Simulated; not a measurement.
# P4Cu8K, r2SCAN: a self-consistent calculation at fixed positions

Program: an electronic-structure code (development build), plane waves with its own PAW datasets. The cell is a slab in vacuum. It was generated, and needn't be a real material.

## Input

Lengths are in Å, energies in eV and positions fractional. Keys for the starting density, mixing and convergence are left out.

```yaml
crystal:
  lattice:
    - [7.258804, 0.0, 0.0]
    - [0.518133, 7.395044, 0.0]
    - [0.0, 0.0, 20.04083008]
  atoms:
    - { symbol: P, position: [0.804021, 0.666418, 0.42413413] }
    - { symbol: P, position: [0.412764, 0.905295, 0.54298677] }
    - { symbol: P, position: [0.245601, 0.394908, 0.51077409] }
    - { symbol: P, position: [0.762721, 0.31715, 0.56268896] }
    - { symbol: Cu, position: [0.562602, 0.958966, 0.43319875] }
    - { symbol: Cu, position: [0.239254, 0.666849, 0.57586587] }
    - { symbol: Cu, position: [0.506096, 0.200027, 0.51099825] }
    - { symbol: Cu, position: [0.922638, 0.513056, 0.52730128] }
    - { symbol: Cu, position: [0.674704, 0.454858, 0.45990035] }
    - { symbol: Cu, position: [0.633382, 0.753614, 0.53390512] }
    - { symbol: Cu, position: [0.422449, 0.649914, 0.46005913] }
    - { symbol: Cu, position: [0.463612, 0.470185, 0.56974935] }
    - { symbol: K, position: [0.013827, 0.004683, 0.46849633] }
kpoints:
  mp_grid: { grid: [3, 3, 1], shift: [0.0, 0.0, 0.0] }
magnetization:
  spin_polarized: false
scf:
  occupations: { method: fermi_dirac }
  lower_state_search: "off"
hamiltonian:
  pseudopotentials: { kind: paw }
  xc: r2scan
efield:
  axis: 3
  dipole_correction: true
  amplitude: 0.112
basis:
  ecutwfc: 500
```

## Result

- Free energy: -57621.0538 eV per cell, -4432.3888 eV per atom (its zero depends on the PAW datasets)
- Energy extrapolated to zero smearing: -57620.9322 eV per cell
- Valence electrons: 181
- k-points at the start of the run: 5
- Spin: not polarised

Electrons near each atom are the smooth valence density's integral over a sphere (radii in Å: P 1.39, Cu 1.40, K 1.40). The spheres may overlap, only waves up to 11 Å⁻¹ are summed, and the values aren't ionic charges.

| Atom | Electrons |
|---|---|
| P 1 | 4.63 |
| P 2 | 5.09 |
| P 3 | 4.70 |
| P 4 | 4.69 |
| Cu 5 | 18.32 |
| Cu 6 | 18.65 |
| Cu 7 | 18.78 |
| Cu 8 | 18.81 |
| Cu 9 | 19.11 |
| Cu 10 | 19.08 |
| Cu 11 | 18.61 |
| Cu 12 | 19.13 |
| K 13 | 7.81 |

Long-wave Fourier components of the smooth valence density, as its integral over the cell times exp(-iG·r), in electrons:

| h k l | d, Å | Re | Im |
|---|---|---|---|
| 0 0 1 | 20.041 | -171 | 7.62 |
| 0 0 2 | 10.020 | 142 | -13.3 |
| 0 1 0 | 7.395 | -45.2 | 28.1 |
| 1 0 0 | 7.241 | -65.2 | 16.2 |
| 0 1 1 | 6.938 | 40.9 | -39.9 |
| 0 1 -1 | 6.938 | 44.1 | -10.6 |
| 1 0 1 | 6.810 | 72.5 | -14.6 |
| 1 0 -1 | 6.810 | 49.9 | -18.3 |
| 0 0 3 | 6.680 | -101 | 15.8 |
| 0 1 2 | 5.950 | -32.0 | 43.3 |
| 0 1 -2 | 5.950 | -38.1 | -8.44 |
| 1 0 2 | 5.869 | -69.4 | 13.4 |
| 1 0 -2 | 5.869 | -30.8 | 21.0 |
| 1 1 0 | 5.365 | 9.40 | -6.47 |

This state isn't known to be the ground state.
